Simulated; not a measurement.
# CdSe, revPBE0: a self-consistent calculation at fixed positions

Program: an electronic-structure code (development build), plane waves with its own PAW datasets. The cell is a known structure type with other elements put in, then strained and with its atoms displaced. It was generated, and needn't be a real material.

## Input

Lengths are in Å, energies in eV and positions fractional. Keys for the starting density, mixing and convergence are left out.

```yaml
crystal:
  lattice:
    - [-0.002235, 2.918639, 2.917231]
    - [2.914274, 0.000248, 2.914748]
    - [2.91502, 2.916901, -0.000498]
  atoms:
    - { symbol: Cd, position: [0.974496, 0.001653, 0.03303] }
    - { symbol: Se, position: [0.22044, 0.2577, 0.293477] }
kpoints:
  mp_grid: { grid: [3, 3, 3], shift: [0, 0, 0] }
magnetization:
  spin_polarized: false
scf:
  occupations: { method: fermi_dirac }
hamiltonian:
  pseudopotentials: { kind: paw }
  xc: revpbe0
basis:
  ecutwfc: 420
```

## Result

The hybrid ran on the mesh above. Its free energy and density were then corrected to a 5×5×5 mesh, by adding the change that a revPBE run showed between the two meshes.

- Free energy: -13736.8012 eV per cell, -6868.4006 eV per atom (its zero depends on the PAW datasets)
- Valence electrons: 36
- k-points at the start of the run: 14
- Spin: not polarised

Electrons near each atom are the smooth valence density's integral over a sphere (radii in Å: Cd 1.40, Se 1.40). The spheres may overlap, only waves up to 11 Å⁻¹ are summed, and the values aren't ionic charges.

| Atom | Electrons |
|---|---|
| Cd 1 | 18.97 |
| Se 2 | 15.31 |

Long-wave Fourier components of the smooth valence density, as its integral over the cell times exp(-iG·r), in electrons:

| h k l | d, Å | Re | Im |
|---|---|---|---|
| 1 0 0 | 3.370 | 16.4 | -9.23 |
| 0 0 1 | 3.368 | 11.0 | -14.3 |
| 1 1 1 | 3.367 | 16.0 | 10.8 |
| 0 1 0 | 3.366 | 13.9 | -11.9 |
| 1 0 1 | 2.918 | 2.53 | 0.31 |
| 1 1 0 | 2.916 | 2.46 | 0.51 |
| 0 1 1 | 2.916 | 2.74 | 0.53 |
| 2 1 1 | 2.063 | 17.6 | 1.39 |
| 1 0 -1 | 2.063 | 16.2 | 7.00 |
| 1 -1 0 | 2.063 | 17.3 | 3.49 |
| 1 1 2 | 2.062 | 16.6 | -5.69 |
| 0 1 -1 | 2.062 | 17.2 | 3.67 |
| 1 2 1 | 2.061 | 17.5 | -2.11 |
| 2 0 1 | 1.760 | 7.05 | 7.59 |

This state isn't known to be the ground state.
